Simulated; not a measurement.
# K2Sm2S4, PBE: a self-consistent calculation at fixed positions

Program: an electronic-structure code (development build), plane waves with its own PAW datasets. The cell is strained, with displaced atoms. It was generated, and needn't be a real material.

## Input

Lengths are in Å, energies in eV and positions fractional. Keys for the starting density, mixing and convergence are left out.

```yaml
crystal:
  lattice:
    - [6.334846, 3.62954, -0.003217]
    - [-2.12475, 3.65229, -0.00812]
    - [2.11596, 1.19574, 7.402547]
  atoms:
    - { symbol: K, position: [0.003008, 0.025248, 0.02928] }
    - { symbol: K, position: [0.507233, 0.491876, 0.001269] }
    - { symbol: Sm, position: [0.994213, 0.501454, 0.532539], spin: -4.41 }
    - { symbol: Sm, position: [0.504156, 0.985806, 0.488251], spin: -4.41 }
    - { symbol: S, position: [0.251188, 0.454794, 0.7126] }
    - { symbol: S, position: [0.76331, 0.951336, 0.721456] }
    - { symbol: S, position: [0.204593, 0.994368, 0.308682] }
    - { symbol: S, position: [0.728337, 0.440575, 0.319453] }
kpoints:
  mp_grid: { grid: [3, 4, 3], shift: [0.5, 0.5, 0.0] }
magnetization:
  spin_polarized: true
scf:
  occupations: { method: cold, width: 0.1662 }
  lower_state_search: "off"
hamiltonian:
  pseudopotentials: { kind: paw }
  xc: pbe
basis:
  ecutwfc: 420
```

## Result

- Free energy: -23186.0151 eV per cell, -2898.2519 eV per atom (its zero depends on the PAW datasets)
- Valence electrons: 74
- Spin: collinear
- Total spin moment of the cell: about -10.0 μB

Electrons near each atom are the smooth valence density's integral over a sphere (radii in Å: K 1.40, Sm 1.40, S 1.32). The spheres may overlap, only waves up to 11 Å⁻¹ are summed, and the values aren't ionic charges. The spin moments are the program's own, from other spheres that don't overlap.

| Atom | Electrons | Spin moment, μB |
|---|---|---|
| K 1 | 7.85 | 0.00 |
| K 2 | 7.83 | 0.00 |
| Sm 3 | 13.66 | -5.16 |
| Sm 4 | 13.64 | -5.22 |
| S 5 | 5.32 | 0.14 |
| S 6 | 5.33 | 0.13 |
| S 7 | 5.31 | 0.15 |
| S 8 | 5.38 | 0.12 |

Long-wave Fourier components of the smooth valence density, as its integral over the cell times exp(-iG·r), in electrons:

| h k l | d, Å | Re | Im |
|---|---|---|---|
| 0 0 1 | 7.404 | -18.5 | 0.96 |
| 1 0 0 | 6.938 | 1.21 | 1.19 |
| 1 0 1 | 6.098 | -0.31 | 1.32 |
| 1 0 -1 | 4.422 | -0.01 | -2.37 |
| 0 1 0 | 4.225 | 0.15 | -1.54 |
| 1 0 2 | 3.793 | -2.64 | -6.68 |
| 0 0 2 | 3.702 | 19.4 | -2.49 |
| 0 1 -1 | 3.676 | 1.34 | 2.49 |
| 0 1 1 | 3.664 | -1.31 | -5.81 |
| 1 -1 0 | 3.617 | -6.05 | 0.72 |
| 2 0 1 | 3.602 | -7.85 | -0.76 |
| 1 1 0 | 3.601 | -7.40 | -1.48 |
| 1 -1 1 | 3.486 | 18.3 | 0.62 |
| 2 0 0 | 3.469 | 18.2 | -2.67 |

This state isn't known to be the ground state. An open f shell has many self-consistent states, and a run often ends in a higher one.
